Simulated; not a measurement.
# K2PdO3, HSE06: a self-consistent calculation at fixed positions

Program: an electronic-structure code (development build), plane waves with its own PAW datasets. The cell is a known structure type with other elements put in, at an estimated volume. It was generated, and needn't be a real material.

## Input

Lengths are in Å, energies in eV and positions fractional. Keys for the starting density, mixing and convergence are left out.

```yaml
crystal:
  lattice:
    - [0.0, 0.0, 3.833968]
    - [0.0, -4.077626, 0.0]
    - [6.663621, 2.038813, -1.916984]
  atoms:
    - { symbol: K, position: [0.3539, 0.3539, 0.7078] }
    - { symbol: K, position: [0.6461, 0.6461, 0.2922] }
    - { symbol: Pd, position: [0.0, 0.0, 0.0], spin: 1.0 }
    - { symbol: O, position: [0.0, 0.5, 0.0] }
    - { symbol: O, position: [0.1519, 0.1519, 0.3038] }
    - { symbol: O, position: [0.8481, 0.8481, 0.6962] }
kpoints:
  mp_grid: { grid: [5, 5, 3], shift: [0, 0, 0] }
magnetization:
  spin_polarized: true
scf:
  occupations: { method: fermi_dirac }
hamiltonian:
  pseudopotentials: { kind: paw }
  xc: hse06
basis:
  ecutwfc: 420
```

## Result

- Free energy: -11750.7333 eV per cell, -1958.4555 eV per atom (its zero depends on the PAW datasets)
- Energy extrapolated to zero smearing: -11750.7119 eV per cell
- Valence electrons: 54
- k-points at the start of the run: 38
- Spin: collinear
- Total spin moment of the cell: about 2.0 μB

Electrons near each atom are the smooth valence density's integral over a sphere (radii in Å: K 1.40, Pd 1.40, O 0.95). The spheres may overlap, only waves up to 11 Å⁻¹ are summed, and the values aren't ionic charges. The spin moments are the program's own, from other spheres that don't overlap.

| Atom | Electrons | Spin moment, μB |
|---|---|---|
| K 1 | 7.88 | 0.00 |
| K 2 | 7.88 | 0.00 |
| Pd 3 | 17.42 | 0.34 |
| O 4 | 5.60 | 0.30 |
| O 5 | 5.47 | 0.60 |
| O 6 | 5.47 | 0.60 |

Long-wave Fourier components of the smooth valence density, as its integral over the cell times exp(-iG·r), in electrons:

| h k l | d, Å | Re | Im |
|---|---|---|---|
| 0 0 1 | 6.664 | 14.1 | 0.00 |
| 0 1 0 | 3.899 | 6.75 | 0.00 |
| 0 1 -1 | 3.899 | 6.75 | 0.00 |
| 1 0 0 | 3.684 | 16.8 | 0.00 |
| 1 0 -1 | 3.684 | 16.8 | 0.00 |
| 0 0 2 | 3.332 | 0.16 | 0.00 |
| 0 1 1 | 3.004 | 7.96 | 0.00 |
| 0 1 -2 | 3.004 | 7.96 | 0.00 |
| 1 0 1 | 2.902 | 16.1 | 0.00 |
| 1 0 -2 | 2.902 | 16.1 | 0.00 |
| 1 1 -1 | 2.793 | 24.5 | 0.00 |
| 1 -1 0 | 2.793 | 24.5 | 0.00 |
| 1 1 0 | 2.576 | 1.09 | 0.12 |
| 1 1 -2 | 2.576 | 1.09 | -0.12 |

This state isn't known to be the ground state.
